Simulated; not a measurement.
# N2Ti2I2, HSE06: a self-consistent calculation at fixed positions

Program: an electronic-structure code (development build), plane waves with its own PAW datasets. The cell is strained, with displaced atoms. It was generated, and needn't be a real material.

## Input

Lengths are in Å, energies in eV and positions fractional. Keys for the starting density, mixing and convergence are left out.

```yaml
crystal:
  lattice:
    - [3.846851, -0.013998, 0.002928]
    - [-0.012485, 3.423954, -0.007527]
    - [0.006653, -0.019176, 8.694665]
  atoms:
    - { symbol: "N", position: [0.992902, 0.975504, 0.976398] }
    - { symbol: "N", position: [0.503117, 0.479504, 0.003787] }
    - { symbol: Ti, position: [0.006607, 0.480647, 0.083526], spin: 1.0 }
    - { symbol: Ti, position: [0.514505, 0.0121, 0.915884], spin: 1.0 }
    - { symbol: I, position: [0.014808, 0.998008, 0.319978] }
    - { symbol: I, position: [0.503331, 0.474979, 0.67614] }
kpoints:
  mp_grid: { grid: [3, 3, 1], shift: [0, 0, 0] }
magnetization:
  spin_polarized: true
scf:
  occupations: { method: fermi_dirac }
hamiltonian:
  pseudopotentials: { kind: paw }
  xc: hse06
basis:
  ecutwfc: 420
```

## Result

The hybrid ran on the mesh above. Its free energy and density were then corrected to a 5×5×2 mesh, by adding the change that a PBE run showed between the two meshes.

- Free energy: -20807.5446 eV per cell, -3467.9241 eV per atom (its zero depends on the PAW datasets)
- Valence electrons: 68
- k-points at the start of the run: 5
- Spin: collinear, with every site's spin moment under 0.01 μB

Electrons near each atom are the smooth valence density's integral over a sphere (radii in Å: N 1.02, Ti 1.40, I 1.40). The spheres may overlap, only waves up to 11 Å⁻¹ are summed, and the values aren't ionic charges.

| Atom | Electrons |
|---|---|
| N 1 | 5.14 |
| N 2 | 5.21 |
| Ti 3 | 11.66 |
| Ti 4 | 12.10 |
| I 5 | 15.24 |
| I 6 | 15.25 |

Long-wave Fourier components of the smooth valence density, as its integral over the cell times exp(-iG·r), in electrons:

| h k l | d, Å | Re | Im |
|---|---|---|---|
| 0 0 1 | 8.695 | 14.9 | 0.51 |
| 0 0 2 | 4.347 | 1.14 | 0.67 |
| 1 0 0 | 3.847 | -0.05 | -0.18 |
| 1 0 1 | 3.520 | -1.48 | -27.0 |
| 1 0 -1 | 3.516 | 2.00 | 28.9 |
| 0 1 0 | 3.424 | 0.19 | -3.13 |
| 0 1 -1 | 3.191 | -1.18 | 10.5 |
| 0 1 1 | 3.181 | 1.52 | -11.5 |
| 0 0 3 | 2.898 | 25.6 | 1.95 |
| 1 0 2 | 2.883 | -0.46 | 5.15 |
| 1 0 -2 | 2.879 | -0.47 | -3.43 |
| 0 1 -2 | 2.696 | 1.07 | -26.5 |
| 0 1 2 | 2.684 | -2.25 | 26.8 |
| 1 -1 0 | 2.567 | 10.8 | -2.16 |

This state isn't known to be the ground state. A hybrid can settle in a wrong state on a partly filled d or f shell, so these values are doubtful.
